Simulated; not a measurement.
# ReNiC6Sr2, a composed functional: a self-consistent calculation at fixed positions

Program: an electronic-structure code (development build), plane waves with its own PAW datasets. The cell is a slab in vacuum. It was generated, and needn't be a real material.

## Input

Lengths are in Å, energies in eV and positions fractional. Keys for the starting density, mixing and convergence are left out.

```yaml
crystal:
  lattice:
    - [5.598305, 0.0, 0.0]
    - [0.002725, 5.596711, 0.0]
    - [0.0, 0.0, 18.90185803]
  atoms:
    - { symbol: Re, position: [0.858544, 0.88107, 0.5487438] }
    - { symbol: Ni, position: [0.389489, 0.37103, 0.54790895] }
    - { symbol: C, position: [0.610763, 0.649558, 0.55030876] }
    - { symbol: C, position: [0.666555, 0.139073, 0.54917244] }
    - { symbol: C, position: [0.1514, 0.093023, 0.53681434] }
    - { symbol: C, position: [0.084352, 0.606473, 0.54248471] }
    - { symbol: C, position: [0.36201, 0.365693, 0.4532902] }
    - { symbol: C, position: [0.898342, 0.896159, 0.4535221] }
    - { symbol: Sr, position: [0.879992, 0.413974, 0.44969124] }
    - { symbol: Sr, position: [0.393814, 0.8896, 0.4561396] }
kpoints:
  mp_grid: { grid: [3, 3, 1], shift: [0.5, 0.5, 0.0] }
magnetization:
  spin_polarized: false
scf:
  occupations: { method: cold, width: 0.1675 }
  lower_state_search: "off"
hamiltonian:
  pseudopotentials: { kind: paw }
  xc:
    exchange: { pbe: { weight: 1.0, kappa: 1.125, mu: 0.1052 } }
    correlation: lyp
efield:
  axis: 3
  dipole_correction: true
basis:
  ecutwfc: 420
```

## Result

- Free energy: -24874.6629 eV per cell, -2487.4663 eV per atom (its zero depends on the PAW datasets)
- Energy extrapolated to zero smearing: -24874.6526 eV per cell
- Valence electrons: 77
- k-points at the start of the run: 5
- Spin: not polarised

Electrons near each atom are the smooth valence density's integral over a sphere (radii in Å: Re 1.40, Ni 1.38, C 1.06, Sr 1.40). The spheres may overlap, only waves up to 11 Å⁻¹ are summed, and the values aren't ionic charges.

| Atom | Electrons |
|---|---|
| Re 1 | 14.99 |
| Ni 2 | 18.28 |
| C 3 | 3.68 |
| C 4 | 3.81 |
| C 5 | 3.54 |
| C 6 | 3.55 |
| C 7 | 3.47 |
| C 8 | 3.74 |
| Sr 9 | 8.22 |
| Sr 10 | 8.28 |

Long-wave Fourier components of the smooth valence density, as its integral over the cell times exp(-iG·r), in electrons:

| h k l | d, Å | Re | Im |
|---|---|---|---|
| 0 0 1 | 18.902 | -72.5 | 6.26 |
| 0 0 2 | 9.451 | 60.0 | -11.7 |
| 0 0 3 | 6.301 | -42.3 | 15.8 |
| 1 0 0 | 5.598 | -4.15 | -0.34 |
| 0 1 0 | 5.597 | -2.12 | -2.66 |
| 1 0 1 | 5.368 | 3.88 | -1.23 |
| 1 0 -1 | 5.368 | 4.08 | 2.35 |
| 0 1 1 | 5.366 | 2.76 | 2.16 |
| 0 1 -1 | 5.366 | 1.22 | 2.98 |
| 1 0 2 | 4.817 | -3.44 | 2.26 |
| 1 0 -2 | 4.817 | -3.52 | -4.44 |
| 0 1 2 | 4.816 | -3.20 | -1.38 |
| 0 1 -2 | 4.816 | -0.01 | -3.18 |
| 0 0 4 | 4.726 | 23.0 | -18.0 |

This state isn't known to be the ground state.
